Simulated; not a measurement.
# Nb2S4Cs4, r2SCAN: a self-consistent calculation at fixed positions

Program: an electronic-structure code (development build), plane waves with its own PAW datasets. The cell is a known structure type with other elements put in, at an estimated volume. It was generated, and needn't be a real material.

## Input

Lengths are in Å, energies in eV and positions fractional. Keys for the starting density, mixing and convergence are left out.

```yaml
crystal:
  lattice:
    - [0.0, 0.0, 6.391934]
    - [7.562891, 0.0, 0.0]
    - [3.781446, 6.866794, -3.195967]
  atoms:
    - { symbol: Nb, position: [0.25, 0.0, 0.0] }
    - { symbol: Nb, position: [0.75, 0.0, 0.0] }
    - { symbol: S, position: [0.9047, 0.2732, 0.8094] }
    - { symbol: S, position: [0.0953, 0.7268, 0.1906] }
    - { symbol: S, position: [0.5953, 0.0826, 0.1906] }
    - { symbol: S, position: [0.4047, 0.9174, 0.8094] }
    - { symbol: Cs, position: [0.1504, 0.1924, 0.3008] }
    - { symbol: Cs, position: [0.8496, 0.8076, 0.6992] }
    - { symbol: Cs, position: [0.3496, 0.4932, 0.6992] }
    - { symbol: Cs, position: [0.6504, 0.5068, 0.3008] }
kpoints:
  mp_grid: { grid: [3, 3, 3], shift: [0.0, 0.0, 0.5] }
magnetization:
  spin_polarized: false
scf:
  occupations: { method: gaussian, width: 0.0693 }
  lower_state_search: "off"
hamiltonian:
  pseudopotentials: { kind: paw }
  xc: r2scan
basis:
  ecutwfc: 500
```

## Result

- Free energy: -35504.4336 eV per cell, -3550.4434 eV per atom (its zero depends on the PAW datasets)
- Energy extrapolated to zero smearing: -35504.4231 eV per cell
- Valence electrons: 86
- k-points at the start of the run: 8
- Spin: not polarised

Electrons near each atom are the smooth valence density's integral over a sphere (radii in Å: Nb 1.40, S 1.32, Cs 1.40). The spheres may overlap, only waves up to 11 Å⁻¹ are summed, and the values aren't ionic charges.

| Atom | Electrons |
|---|---|
| Nb 1 | 11.42 |
| Nb 2 | 11.42 |
| S 3 | 5.43 |
| S 4 | 5.43 |
| S 5 | 5.43 |
| S 6 | 5.43 |
| Cs 7 | 6.70 |
| Cs 8 | 6.70 |
| Cs 9 | 6.70 |
| Cs 10 | 6.70 |

Long-wave Fourier components of the smooth valence density, as its integral over the cell times exp(-iG·r), in electrons:

| h k l | d, Å | Re | Im |
|---|---|---|---|
| 0 0 1 | 6.867 | 21.5 | 0.00 |
| 0 1 0 | 6.625 | 21.0 | 0.00 |
| 0 1 1 | 6.625 | 21.0 | 0.00 |
| 1 1 1 | 3.979 | -1.55 | 0.00 |
| 1 1 -1 | 3.979 | 1.55 | 0.00 |
| 1 -1 0 | 3.979 | 1.55 | 0.00 |
| 1 -1 -2 | 3.979 | -1.55 | 0.00 |
| 0 1 2 | 3.916 | 25.2 | 0.00 |
| 0 1 -1 | 3.916 | 25.2 | 0.00 |
| 0 2 1 | 3.781 | 0.70 | 0.00 |
| 0 0 2 | 3.433 | -6.43 | 0.00 |
| 0 2 0 | 3.312 | 13.7 | 0.00 |
| 0 2 2 | 3.312 | 13.7 | 0.00 |
| 2 0 -1 | 3.196 | 10.7 | 0.00 |

This state isn't known to be the ground state.
